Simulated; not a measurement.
# F6TlCs3, PBE: a self-consistent calculation at fixed positions

Program: an electronic-structure code (development build), plane waves with its own PAW datasets. The cell matches entry 1529658 of the Crystallography Open Database, at 0.995 times its volume per atom.

## Input

Lengths are in Å, energies in eV and positions fractional. Keys for the starting density, mixing and convergence are left out.

```yaml
crystal:
  lattice:
    - [0.0, 6.778947, 0.0]
    - [6.778947, 0.0, 0.0]
    - [3.389474, 3.389474, -4.812154]
  atoms:
    - { symbol: F, position: [0.0, 0.29, 0.0] }
    - { symbol: F, position: [0.29, 0.0, 0.0] }
    - { symbol: F, position: [0.0, 0.71, 0.0] }
    - { symbol: F, position: [0.71, 0.0, 0.0] }
    - { symbol: Tl, position: [0.0, 0.0, 0.0] }
    - { symbol: F, position: [0.21, 0.21, 0.58] }
    - { symbol: F, position: [0.79, 0.79, 0.42] }
    - { symbol: Cs, position: [0.5, 0.5, 0.0] }
    - { symbol: Cs, position: [0.75, 0.25, 0.5] }
    - { symbol: Cs, position: [0.25, 0.75, 0.5] }
kpoints:
  mp_grid: { grid: [3, 3, 4], shift: [0.0, 0.0, 0.5] }
magnetization:
  spin_polarized: false
scf:
  occupations: { method: fermi_dirac }
  lower_state_search: "off"
hamiltonian:
  pseudopotentials: { kind: paw }
  xc: pbe
basis:
  ecutwfc: 420
```

## Result

- Free energy: -33311.1605 eV per cell, -3331.1160 eV per atom (its zero depends on the PAW datasets)
- Energy extrapolated to zero smearing: -33311.1605 eV per cell
- Valence electrons: 82
- k-points at the start of the run: 12
- Spin: not polarised

Electrons near each atom are the smooth valence density's integral over a sphere (radii in Å: F 0.96, Tl 1.40, Cs 1.40). The spheres may overlap, only waves up to 11 Å⁻¹ are summed, and the values aren't ionic charges.

| Atom | Electrons |
|---|---|
| F 1 | 6.77 |
| F 2 | 6.77 |
| F 3 | 6.77 |
| F 4 | 6.77 |
| Tl 5 | 12.20 |
| F 6 | 6.74 |
| F 7 | 6.74 |
| Cs 8 | 6.69 |
| Cs 9 | 6.72 |
| Cs 10 | 6.72 |

Long-wave Fourier components of the smooth valence density, as its integral over the cell times exp(-iG·r), in electrons:

| h k l | d, Å | Re | Im |
|---|---|---|---|
| 0 1 0 | 5.542 | 17.5 | 0.00 |
| 1 0 0 | 5.542 | 17.5 | 0.00 |
| 0 1 1 | 5.542 | 17.5 | 0.00 |
| 1 0 1 | 5.542 | 17.5 | 0.00 |
| 0 0 1 | 4.812 | 18.7 | 0.00 |
| 1 1 1 | 4.793 | 10.5 | 0.00 |
| 1 -1 0 | 4.793 | 10.5 | 0.00 |
| 1 1 0 | 3.396 | 2.75 | 0.00 |
| 1 -1 1 | 3.396 | 2.75 | 0.00 |
| 1 -1 -1 | 3.396 | 2.75 | 0.00 |
| 1 1 2 | 3.396 | 2.75 | 0.00 |
| 0 2 1 | 3.389 | 32.3 | 0.00 |
| 2 0 1 | 3.389 | 32.3 | 0.00 |
| 0 1 2 | 2.900 | 4.60 | 0.00 |

This state isn't known to be the ground state.
